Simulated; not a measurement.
# Br8Rb2Au2, LDA with spin-orbit coupling: a self-consistent calculation at fixed positions

Program: an electronic-structure code (development build), plane waves with its own PAW datasets. The cell is a known structure type with other elements put in, at an estimated volume. It was generated, and needn't be a real material. It carries a charge of +2 e.

## Input

Lengths are in Å, energies in eV and positions fractional. Keys for the starting density, mixing and convergence are left out.

```yaml
crystal:
  lattice:
    - [0.0, 6.17362, 0.0]
    - [1.4076, -3.08681, 6.390492]
    - [10.209172, 0.0, 0.0]
  atoms:
    - { symbol: Br, position: [0.313, 0.0374, 0.1446] }
    - { symbol: Br, position: [0.7756, 0.9626, 0.3554] }
    - { symbol: Br, position: [0.687, 0.9626, 0.8554] }
    - { symbol: Br, position: [0.2244, 0.0374, 0.6446] }
    - { symbol: Rb, position: [0.7263, 0.5, 0.75] }
    - { symbol: Rb, position: [0.2737, 0.5, 0.25] }
    - { symbol: Br, position: [0.1645, 0.371, 0.9306] }
    - { symbol: Br, position: [0.2935, 0.629, 0.5694] }
    - { symbol: Br, position: [0.8355, 0.629, 0.0694] }
    - { symbol: Br, position: [0.7065, 0.371, 0.4306] }
    - { symbol: Au, position: [0.0, 0.0, 0.0] }
    - { symbol: Au, position: [0.5, 0.0, 0.5] }
kpoints:
  mp_grid: { grid: [3, 3, 2], shift: [0.0, 0.0, 0.0] }
magnetization:
  noncollinear: true
  spin_orbit: true
scf:
  occupations: { method: fermi_dirac, width: 0.0865 }
hamiltonian:
  pseudopotentials: { kind: paw_fr }
  xc: lda
total_charge: 2
basis:
  ecutwfc: 420
```

## Result

- Free energy: -53711.8003 eV per cell, -4475.9834 eV per atom (its zero depends on the PAW datasets)
- Energy extrapolated to zero smearing: -53711.6298 eV per cell
- Valence electrons: 110
- k-points at the start of the run: 8
- Spin: spinor wavefunctions, with every site's spin moment under 0.01 μB

Electrons near each atom are the smooth valence density's integral over a sphere (radii in Å: Br 1.40, Rb 1.40, Au 1.40). The spheres may overlap, only waves up to 11 Å⁻¹ are summed, and the values aren't ionic charges.

| Atom | Electrons |
|---|---|
| Br 1 | 5.96 |
| Br 2 | 5.96 |
| Br 3 | 5.96 |
| Br 4 | 5.96 |
| Rb 5 | 7.40 |
| Rb 6 | 7.40 |
| Br 7 | 5.99 |
| Br 8 | 5.99 |
| Br 9 | 5.99 |
| Br 10 | 5.99 |
| Au 11 | 17.99 |
| Au 12 | 17.99 |

Long-wave Fourier components of the smooth valence density, as the integral over the cell of the density times exp(-iG·r), in electrons:

| h k l | d, Å | Re | Im |
|---|---|---|---|
| 0 1 0 | 6.391 | 25.5 | 0.00 |
| 1 0 0 | 5.559 | -1.86 | 0.00 |
| 1 -1 0 | 5.559 | 1.86 | 0.00 |
| 1 0 1 | 5.061 | 30.4 | 0.00 |
| 1 -1 -1 | 5.061 | 30.4 | 0.00 |
| 0 0 2 | 4.985 | 26.3 | 0.00 |
| 1 0 -1 | 4.673 | 38.3 | 0.00 |
| 1 -1 1 | 4.673 | 38.3 | 0.00 |
| 0 1 2 | 4.418 | 35.2 | 0.00 |
| 1 0 2 | 3.897 | -12.4 | 0.00 |
| 1 -1 -2 | 3.897 | 12.4 | 0.00 |
| 0 1 -2 | 3.575 | 21.7 | 0.00 |
| 1 0 -2 | 3.550 | 17.0 | 0.00 |
| 1 -1 2 | 3.550 | -17.0 | 0.00 |

This state isn't known to be the ground state.
